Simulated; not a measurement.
# Re8Be4, a composed functional: a self-consistent calculation at fixed positions

Program: an electronic-structure code (development build), plane waves with its own PAW datasets. The cell is a known structure type with other elements put in, at an estimated volume. It was generated, and needn't be a real material.

## Input

Lengths are in Å, energies in eV and positions fractional. Keys for the starting density, mixing and convergence are left out.

```yaml
crystal:
  lattice:
    - [4.74458, 0.0, 0.0]
    - [-2.37229, 4.108927, 0.0]
    - [0.0, 0.0, 7.733908]
  atoms:
    - { symbol: Re, position: [0.0, 0.0, 0.0] }
    - { symbol: Re, position: [0.0, 0.0, 0.5] }
    - { symbol: Be, position: [0.3333, 0.6667, 0.063] }
    - { symbol: Be, position: [0.6666, 0.3333, 0.563] }
    - { symbol: Be, position: [0.3333, 0.6667, 0.437] }
    - { symbol: Be, position: [0.6667, 0.3334, 0.937] }
    - { symbol: Re, position: [0.833, 0.666, 0.25] }
    - { symbol: Re, position: [0.167, 0.833, 0.75] }
    - { symbol: Re, position: [0.334, 0.167, 0.25] }
    - { symbol: Re, position: [0.167, 0.334, 0.75] }
    - { symbol: Re, position: [0.833, 0.167, 0.25] }
    - { symbol: Re, position: [0.666, 0.833, 0.75] }
kpoints:
  mp_grid: { grid: [5, 5, 3], shift: [0.0, 0.0, 0.0] }
magnetization:
  spin_polarized: false
scf:
  occupations: { method: fermi_dirac, width: 0.0202 }
  lower_state_search: "off"
hamiltonian:
  pseudopotentials: { kind: paw }
  xc: { exchange: { b88: 0.63, rpw86: 0.37 }, correlation: lda }
basis:
  ecutwfc: 420
```

## Result

- Free energy: -88419.7253 eV per cell, -7368.3104 eV per atom (its zero depends on the PAW datasets)
- Energy extrapolated to zero smearing: -88419.7193 eV per cell
- Valence electrons: 128
- k-points at the start of the run: 24
- Spin: not polarised

Electrons near each atom are the smooth valence density's integral over a sphere (radii in Å: Re 1.40, Be 1.31). The spheres may overlap, only waves up to 11 Å⁻¹ are summed, and the values aren't ionic charges.

| Atom | Electrons |
|---|---|
| Re 1 | 14.95 |
| Re 2 | 14.95 |
| Be 3 | 1.84 |
| Be 4 | 1.84 |
| Be 5 | 1.84 |
| Be 6 | 1.84 |
| Re 7 | 14.94 |
| Re 8 | 14.94 |
| Re 9 | 14.94 |
| Re 10 | 14.94 |
| Re 11 | 14.94 |
| Re 12 | 14.94 |

Long-wave Fourier components of the smooth valence density, as its integral over the cell times exp(-iG·r), in electrons:

| h k l | d, Å | Re | Im |
|---|---|---|---|
| 0 1 0 | 4.109 | 30.1 | 0.00 |
| 1 0 0 | 4.109 | 30.1 | 0.00 |
| 1 -1 0 | 4.109 | 30.1 | 0.00 |
| 0 0 2 | 3.867 | -38.7 | 0.00 |
| 0 1 1 | 3.629 | -16.1 | 0.00 |
| 0 1 -1 | 3.629 | 16.1 | 0.00 |
| 1 0 1 | 3.629 | 16.1 | 0.00 |
| 1 0 -1 | 3.629 | -16.1 | 0.00 |
| 1 -1 1 | 3.629 | -16.1 | 0.00 |
| 1 -1 -1 | 3.629 | 16.1 | 0.00 |
| 0 1 2 | 2.816 | 7.19 | 0.00 |
| 0 1 -2 | 2.816 | 7.19 | 0.00 |
| 1 0 2 | 2.816 | 7.19 | 0.00 |
| 1 0 -2 | 2.816 | 7.19 | 0.00 |

This state isn't known to be the ground state.
